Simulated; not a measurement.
# Si2La2Ru2, revPBE with spin-orbit coupling: a self-consistent calculation at fixed positions

Program: an electronic-structure code (development build), plane waves with its own PAW datasets. The cell matches entry 1536459 of the Crystallography Open Database, at 1.039 times its volume per atom.

## Input

Lengths are in Å, energies in eV and positions fractional. Keys for the starting density, mixing and convergence are left out.

```yaml
crystal:
  lattice:
    - [4.265239, 0.0, 0.0]
    - [0.0, 4.265239, 0.0]
    - [0.0, 0.0, 7.169167]
  atoms:
    - { symbol: Si, position: [0.25, 0.25, 0.175] }
    - { symbol: Si, position: [0.75, 0.75, 0.825] }
    - { symbol: La, position: [0.25, 0.25, 0.679] }
    - { symbol: La, position: [0.75, 0.75, 0.321] }
    - { symbol: Ru, position: [0.75, 0.25, 0.0], spin: 2, spin_axis: [0.0, 0.0, 1.0] }
    - { symbol: Ru, position: [0.25, 0.75, 0.0], spin: 2, spin_axis: [0.0, 0.0, 1.0] }
kpoints:
  mp_grid: { grid: [4, 4, 3], shift: [0.5, 0.5, 0.5] }
magnetization:
  noncollinear: true
  spin_orbit: true
scf:
  occupations: { method: fermi_dirac }
hamiltonian:
  pseudopotentials: { kind: paw_fr }
  xc: revpbe
basis:
  ecutwfc: 420
```

## Result

- Free energy: -25576.1983 eV per cell, -4262.6997 eV per atom (its zero depends on the PAW datasets)
- Energy extrapolated to zero smearing: -25576.1258 eV per cell
- Valence electrons: 62
- k-points at the start of the run: 6
- Spin: spinor wavefunctions, with every site's spin moment under 0.01 μB

Electrons near each atom are the smooth valence density's integral over a sphere (radii in Å: Si 1.40, La 1.40, Ru 1.40). The spheres may overlap, only waves up to 11 Å⁻¹ are summed, and the values aren't ionic charges.

| Atom | Electrons |
|---|---|
| Si 1 | 3.65 |
| Si 2 | 3.65 |
| La 3 | 8.26 |
| La 4 | 8.26 |
| Ru 5 | 15.32 |
| Ru 6 | 15.32 |

Long-wave Fourier components of the smooth valence density, as its integral over the cell times exp(-iG·r), in electrons:

| h k l | d, Å | Re | Im |
|---|---|---|---|
| 0 0 1 | 7.169 | 24.5 | 0.00 |
| 0 1 1 | 3.666 | 6.62 | 0.00 |
| 0 1 -1 | 3.666 | -6.62 | 0.00 |
| 1 0 1 | 3.666 | 6.62 | 0.00 |
| 1 0 -1 | 3.666 | -6.62 | 0.00 |
| 0 0 2 | 3.585 | 13.5 | 0.00 |
| 1 1 0 | 3.016 | 9.14 | 0.00 |
| 1 -1 0 | 3.016 | -9.14 | 0.00 |
| 1 1 1 | 2.780 | 20.3 | 0.00 |
| 1 1 -1 | 2.780 | 20.3 | 0.00 |
| 1 -1 1 | 2.780 | -20.3 | 0.00 |
| 1 -1 -1 | 2.780 | -20.3 | 0.00 |
| 0 1 2 | 2.744 | -6.44 | 0.00 |
| 0 1 -2 | 2.744 | 6.44 | 0.00 |

This state isn't known to be the ground state.
